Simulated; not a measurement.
# MnBr2, PBE: a self-consistent calculation at fixed positions

Program: an electronic-structure code (development build), plane waves with its own PAW datasets. The cell matches entry 9009109 of the Crystallography Open Database, at 1.001 times its volume per atom.

## Input

Lengths are in Å, energies in eV and positions fractional. Keys for the starting density, mixing and convergence are left out.

```yaml
crystal:
  lattice:
    - [3.821752, 0.0, 0.0]
    - [-1.910876, 3.309738, 0.0]
    - [0.0, 0.0, 6.192839]
  atoms:
    - { symbol: Mn, position: [0.0, 0.0, 0.0] }
    - { symbol: Br, position: [0.33333, 0.66667, 0.25] }
    - { symbol: Br, position: [0.66667, 0.33333, 0.75] }
kpoints:
  mp_grid: { grid: [5, 5, 3], shift: [0.0, 0.0, 0.5] }
magnetization:
  spin_polarized: false
scf:
  occupations: { method: fermi_dirac }
  lower_state_search: "off"
hamiltonian:
  pseudopotentials: { kind: paw }
  xc: pbe
basis:
  ecutwfc: 420
```

## Result

- Free energy: -9465.0243 eV per cell, -3155.0081 eV per atom (its zero depends on the PAW datasets)
- Energy extrapolated to zero smearing: -9464.9109 eV per cell
- Valence electrons: 29
- k-points at the start of the run: 12
- Spin: not polarised

Electrons near each atom are the smooth valence density's integral over a sphere (radii in Å: Mn 1.40, Br 1.40). The spheres may overlap, only waves up to 11 Å⁻¹ are summed, and the values aren't ionic charges.

| Atom | Electrons |
|---|---|
| Mn 1 | 14.01 |
| Br 2 | 6.03 |
| Br 3 | 6.03 |

Long-wave Fourier components of the smooth valence density, as its integral over the cell times exp(-iG·r), in electrons:

| h k l | d, Å | Re | Im |
|---|---|---|---|
| 0 0 1 | 6.193 | 13.5 | 0.00 |
| 1 0 0 | 3.310 | 7.61 | 0.00 |
| 1 -1 0 | 3.310 | 7.61 | 0.00 |
| 0 1 0 | 3.310 | 7.61 | 0.00 |
| 0 0 2 | 3.096 | 4.58 | 0.00 |
| 1 0 1 | 2.919 | 5.53 | 0.00 |
| 1 0 -1 | 2.919 | 14.8 | 0.00 |
| 1 -1 1 | 2.919 | 14.8 | 0.00 |
| 1 -1 -1 | 2.919 | 5.53 | 0.00 |
| 0 1 1 | 2.919 | 14.8 | 0.00 |
| 0 1 -1 | 2.919 | 5.53 | 0.00 |
| 0 1 2 | 2.261 | 9.76 | 0.00 |
| 0 1 -2 | 2.261 | 9.77 | 0.00 |
| 1 0 2 | 2.261 | 9.77 | 0.00 |

This state isn't known to be the ground state.
